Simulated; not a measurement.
# Au4Si4Ce2, PBE: a self-consistent calculation at fixed positions

Program: an electronic-structure code (development build), plane waves with its own PAW datasets. The cell is a slab in vacuum. It was generated, and needn't be a real material.

## Input

Lengths are in Å, energies in eV and positions fractional. Keys for the starting density, mixing and convergence are left out.

```yaml
crystal:
  lattice:
    - [4.303142, 0.0, 0.0]
    - [2.188516, -5.621329, 0.0]
    - [0.0, 0.0, 20.783359]
  atoms:
    - { symbol: Au, position: [0.700918, 0.625095, 0.073809] }
    - { symbol: Au, position: [0.553415, 0.892713, 0.263128] }
    - { symbol: Au, position: [0.134713, 0.761608, 0.171025] }
    - { symbol: Au, position: [0.001597, 0.021082, 0.362656] }
    - { symbol: Si, position: [0.334374, 0.349199, 0.100987] }
    - { symbol: Si, position: [0.188645, 0.643322, 0.286332] }
    - { symbol: Si, position: [0.517623, 0.98733, 0.141537] }
    - { symbol: Si, position: [0.350523, 0.267763, 0.332243] }
    - { symbol: Ce, position: [0.995462, 0.015861, 0.027017] }
    - { symbol: Ce, position: [0.798423, 0.31999, 0.218491] }
kpoints:
  mp_grid: { grid: [5, 3, 1], shift: [0.5, 0.0, 0.0] }
magnetization:
  spin_polarized: false
scf:
  occupations: { method: fermi_dirac }
  lower_state_search: "off"
hamiltonian:
  pseudopotentials: { kind: paw }
  xc: pbe
basis:
  ecutwfc: 420
```

## Result

- Free energy: -68293.3372 eV per cell, -6829.3337 eV per atom (its zero depends on the PAW datasets)
- Energy extrapolated to zero smearing: -68293.0347 eV per cell
- Valence electrons: 116
- k-points at the start of the run: 8
- Spin: not polarised

Electrons near each atom are the smooth valence density's integral over a sphere (radii in Å: Au 1.40, Si 1.40, Ce 1.40). The spheres may overlap, only waves up to 11 Å⁻¹ are summed, and the values aren't ionic charges.

| Atom | Electrons |
|---|---|
| Au 1 | 17.90 |
| Au 2 | 17.98 |
| Au 3 | 18.02 |
| Au 4 | 17.76 |
| Si 5 | 3.40 |
| Si 6 | 3.50 |
| Si 7 | 3.70 |
| Si 8 | 3.30 |
| Ce 9 | 9.27 |
| Ce 10 | 9.30 |

Long-wave Fourier components of the smooth valence density, as the integral over the cell of the density times exp(-iG·r), in electrons:

| h k l | d, Å | Re | Im |
|---|---|---|---|
| 0 0 1 | 20.783 | 28.6 | -84.0 |
| 0 0 2 | 10.392 | -24.2 | -19.1 |
| 0 0 3 | 6.928 | 9.18 | -6.78 |
| 0 1 0 | 5.621 | 22.4 | 24.5 |
| 0 1 1 | 5.426 | 5.85 | -2.48 |
| 0 1 -1 | 5.426 | -31.1 | 33.3 |
| 0 0 4 | 5.196 | -2.76 | -15.2 |
| 0 1 2 | 4.944 | 8.16 | 15.5 |
| 0 1 -2 | 4.944 | -29.4 | -28.1 |
| 0 1 3 | 4.365 | 19.0 | -2.95 |
| 0 1 -3 | 4.365 | 16.5 | -16.6 |
| 0 0 5 | 4.157 | 3.79 | -5.57 |
| 1 1 0 | 4.028 | 13.7 | -11.0 |
| 1 0 0 | 4.010 | 11.0 | 9.34 |

This state isn't known to be the ground state. Spin polarisation was switched off, and a magnetic state may lie much lower.
